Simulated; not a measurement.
# HGe2Pd2, PBE: a self-consistent calculation at fixed positions

Program: an electronic-structure code (development build), plane waves with its own PAW datasets. The cell is a known structure type with other elements put in, then strained and with its atoms displaced. It was generated, and needn't be a real material.

## Input

Lengths are in Å, energies in eV and positions fractional. Keys for the starting density, mixing and convergence are left out.

```yaml
crystal:
  lattice:
    - [0.058533, 3.922633, 0.039462]
    - [3.993361, 0.058533, 0.006327]
    - [2.018562, 1.944522, -4.742058]
  atoms:
    - { symbol: H, position: [0.037734, 0.023965, 0.970362] }
    - { symbol: Ge, position: [0.460726, 0.427294, 0.239148] }
    - { symbol: Ge, position: [0.571591, 0.58015, 0.772157] }
    - { symbol: Pd, position: [0.726853, 0.258016, 0.490052] }
    - { symbol: Pd, position: [0.249159, 0.76356, 0.516241] }
kpoints:
  mp_grid: { grid: [5, 5, 4], shift: [0.5, 0.0, 0.0] }
magnetization:
  spin_polarized: false
scf:
  occupations: { method: fermi_dirac, width: 0.1286 }
  lower_state_search: "off"
hamiltonian:
  pseudopotentials: { kind: paw }
  xc: pbe
basis:
  ecutwfc: 420
```

## Result

- Free energy: -22546.9155 eV per cell, -4509.3831 eV per atom (its zero depends on the PAW datasets)
- Energy extrapolated to zero smearing: -22546.8623 eV per cell
- Valence electrons: 65
- k-points at the start of the run: 51
- Spin: not polarised

Electrons near each atom are the smooth valence density's integral over a sphere (radii in Å: H 0.66, Ge 1.40, Pd 1.40). The spheres may overlap, only waves up to 11 Å⁻¹ are summed, and the values aren't ionic charges.

| Atom | Electrons |
|---|---|
| H 1 | 0.48 |
| Ge 2 | 14.22 |
| Ge 3 | 13.67 |
| Pd 4 | 18.04 |
| Pd 5 | 17.79 |

Long-wave Fourier components of the smooth valence density, as its integral over the cell times exp(-iG·r), in electrons:

| h k l | d, Å | Re | Im |
|---|---|---|---|
| 0 0 1 | 4.764 | -26.5 | 0.65 |
| 0 1 0 | 3.686 | -17.8 | 0.30 |
| 0 1 1 | 3.678 | -13.6 | 0.95 |
| 1 0 0 | 3.651 | -21.1 | 1.70 |
| 1 0 1 | 3.601 | -4.28 | 1.44 |
| 1 1 1 | 2.840 | -6.44 | -2.28 |
| 1 -1 0 | 2.757 | -2.62 | -4.59 |
| 1 0 -1 | 2.492 | 4.47 | -0.53 |
| 0 1 -1 | 2.489 | 8.18 | -0.14 |
| 0 1 2 | 2.482 | 17.2 | -1.52 |
| 1 1 0 | 2.457 | 31.1 | -1.48 |
| 1 0 2 | 2.445 | 10.1 | -2.58 |
| 1 1 2 | 2.422 | 10.5 | 1.10 |
| 1 -1 -1 | 2.399 | 22.9 | 2.75 |

This state isn't known to be the ground state.
